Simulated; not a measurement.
# Cl10Sn4Ag2, a composed functional: a self-consistent calculation at fixed positions

Program: an electronic-structure code (development build), plane waves with its own PAW datasets. The cell is a known structure type with other elements put in, at an estimated volume. It was generated, and needn't be a real material.

## Input

Lengths are in Å, energies in eV and positions fractional. Keys for the starting density, mixing and convergence are left out.

```yaml
crystal:
  lattice:
    - [0.0, 6.675787, 0.0]
    - [7.902, -3.337893, 0.0]
    - [0.783688, 0.0, -7.514344]
  atoms:
    - { symbol: Cl, position: [0.47157, 0.1752, 0.5796] }
    - { symbol: Cl, position: [0.29637, 0.8248, 0.9204] }
    - { symbol: Cl, position: [0.52843, 0.8248, 0.4204] }
    - { symbol: Cl, position: [0.70363, 0.1752, 0.0796] }
    - { symbol: Sn, position: [0.33551, 0.20716, 0.93609] }
    - { symbol: Sn, position: [0.12835, 0.79284, 0.56391] }
    - { symbol: Sn, position: [0.66449, 0.79284, 0.06391] }
    - { symbol: Sn, position: [0.87165, 0.20716, 0.43609] }
    - { symbol: Ag, position: [0.5, 0.5, 0.5] }
    - { symbol: Ag, position: [0.0, 0.5, 0.0] }
    - { symbol: Cl, position: [0.13548, 0.4411, 0.68109] }
    - { symbol: Cl, position: [0.69438, 0.5589, 0.81891] }
    - { symbol: Cl, position: [0.86452, 0.5589, 0.31891] }
    - { symbol: Cl, position: [0.30562, 0.4411, 0.18109] }
    - { symbol: Cl, position: [0.075, 0.0, 0.25] }
    - { symbol: Cl, position: [0.925, 0.0, 0.75] }
kpoints:
  mp_grid: { grid: [3, 3, 3], shift: [0.0, 0.0, 0.0] }
magnetization:
  spin_polarized: false
scf:
  occupations: { method: fermi_dirac, width: 0.0327 }
  lower_state_search: "off"
hamiltonian:
  pseudopotentials: { kind: paw }
  xc: { exchange: r2scan, correlation: pbe }
basis:
  ecutwfc: 500
```

## Result

- Free energy: -50211.9359 eV per cell, -3138.2460 eV per atom (its zero depends on the PAW datasets)
- Energy extrapolated to zero smearing: -50211.9359 eV per cell
- Valence electrons: 164
- k-points at the start of the run: 10
- Spin: not polarised

Electrons near each atom are the smooth valence density's integral over a sphere (radii in Å: Cl 1.28, Sn 1.40, Ag 1.40). The spheres may overlap, only waves up to 11 Å⁻¹ are summed, and the values aren't ionic charges.

| Atom | Electrons |
|---|---|
| Cl 1 | 6.23 |
| Cl 2 | 6.23 |
| Cl 3 | 6.23 |
| Cl 4 | 6.23 |
| Sn 5 | 11.81 |
| Sn 6 | 11.81 |
| Sn 7 | 11.81 |
| Sn 8 | 11.81 |
| Ag 9 | 17.93 |
| Ag 10 | 17.93 |
| Cl 11 | 6.24 |
| Cl 12 | 6.24 |
| Cl 13 | 6.24 |
| Cl 14 | 6.24 |
| Cl 15 | 6.22 |
| Cl 16 | 6.22 |

Long-wave Fourier components of the smooth valence density, as its integral over the cell times exp(-iG·r), in electrons:

| h k l | d, Å | Re | Im |
|---|---|---|---|
| 0 1 0 | 7.859 | -21.6 | 0.00 |
| 1 0 0 | 6.145 | 3.48 | 0.00 |
| 1 -1 0 | 6.145 | 3.48 | 0.00 |
| 1 0 1 | 4.854 | 22.6 | 0.00 |
| 1 -1 -1 | 4.854 | -22.6 | 0.00 |
| 1 0 -1 | 4.665 | -1.96 | 0.00 |
| 1 -1 1 | 4.665 | 1.96 | 0.00 |
| 1 1 0 | 4.122 | -0.66 | 0.00 |
| 1 -2 0 | 4.122 | -0.66 | 0.00 |
| 0 2 0 | 3.930 | 8.61 | 0.00 |
| 0 0 2 | 3.757 | 43.9 | 0.00 |
| 1 1 1 | 3.745 | -52.5 | 0.00 |
| 1 -2 -1 | 3.745 | 52.5 | 0.00 |
| 0 1 2 | 3.535 | -7.87 | 0.00 |

This state isn't known to be the ground state.
